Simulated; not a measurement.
# ReO6YYb2, revPBE +U: a self-consistent calculation at fixed positions

Program: an electronic-structure code (development build), plane waves with its own PAW datasets. The cell is a known structure type with other elements put in, at an estimated volume. It was generated, and needn't be a real material.

## Input

Lengths are in Å, energies in eV and positions fractional. Keys for the starting density, mixing and convergence are left out.

```yaml
crystal:
  lattice:
    - [0.0, 3.946274, 3.946274]
    - [3.946274, 0.0, 3.946274]
    - [3.946274, 3.946274, 0.0]
  atoms:
    - { symbol: Re, position: [0.0, 0.0, 0.0], spin: 2.0 }
    - { symbol: O, position: [0.75, 0.25, 0.25] }
    - { symbol: O, position: [0.25, 0.75, 0.25] }
    - { symbol: O, position: [0.25, 0.75, 0.75] }
    - { symbol: O, position: [0.75, 0.25, 0.75] }
    - { symbol: O, position: [0.25, 0.25, 0.75] }
    - { symbol: O, position: [0.75, 0.75, 0.25] }
    - { symbol: "Y", position: [0.5, 0.5, 0.5] }
    - { symbol: Yb, position: [0.25, 0.25, 0.25], spin: 1.0 }
    - { symbol: Yb, position: [0.75, 0.75, 0.75], spin: -1.0 }
kpoints:
  mp_grid: { grid: [4, 4, 4], shift: [0.0, 0.0, 0.0] }
magnetization:
  spin_polarized: true
scf:
  occupations: { method: cold, width: 0.0905 }
hamiltonian:
  pseudopotentials: { kind: paw }
  xc: revpbe
  hubbard:
    projectors: all-electron-ortho-atomic
    sites:
      - { species: Re, l: d, u_eff: 3.72 }
      - { species: Yb, l: f, u_eff: 5.96 }
    double_counting: amf
basis:
  ecutwfc: 420
```

## Result

- Free energy: -45757.8067 eV per cell, -4575.7807 eV per atom (its zero depends on the PAW datasets)
- Energy extrapolated to zero smearing: -45757.7972 eV per cell
- Valence electrons: 110
- k-points at the start of the run: 36 (the crystal's symmetry wasn't imposed)
- Spin: collinear
- Total spin moment of the cell: about 1.0 μB

Electrons near each atom are the smooth valence density's integral over a sphere (radii in Å: Re 1.40, O 0.95, Y 1.40, Yb 1.40). The spheres may overlap, only waves up to 11 Å⁻¹ are summed, and the values aren't ionic charges. The spin moments are the program's own, from other spheres that don't overlap.

| Atom | Electrons | Spin moment, μB |
|---|---|---|
| Re 1 | 14.50 | 0.42 |
| O 2 | 5.83 | 0.03 |
| O 3 | 5.82 | 0.03 |
| O 4 | 5.83 | 0.03 |
| O 5 | 5.82 | 0.03 |
| O 6 | 5.82 | 0.03 |
| O 7 | 5.82 | 0.03 |
| Y 8 | 10.56 | 0.00 |
| Yb 9 | 21.76 | 0.50 |
| Yb 10 | 21.76 | -0.49 |

Long-wave Fourier components of the smooth valence density, as its integral over the cell times exp(-iG·r), in electrons:

| h k l | d, Å | Re | Im |
|---|---|---|---|
| 0 1 0 | 4.557 | 3.37 | 0.00 |
| 1 0 0 | 4.557 | 3.37 | 0.00 |
| 1 1 1 | 4.557 | 3.37 | 0.00 |
| 0 0 1 | 4.557 | 3.37 | 0.00 |
| 1 1 0 | 3.946 | -9.70 | 0.00 |
| 0 1 1 | 3.946 | -9.70 | 0.00 |
| 1 0 1 | 3.946 | -9.70 | 0.00 |
| 1 -1 0 | 2.790 | 35.2 | 0.00 |
| 0 1 -1 | 2.790 | 35.2 | 0.00 |
| 1 0 -1 | 2.790 | 35.2 | 0.00 |
| 1 2 1 | 2.790 | 35.2 | 0.00 |
| 2 1 1 | 2.790 | 35.2 | 0.00 |
| 1 1 2 | 2.790 | 35.2 | 0.00 |
| 1 2 0 | 2.380 | 2.18 | 0.00 |

This state isn't known to be the ground state.
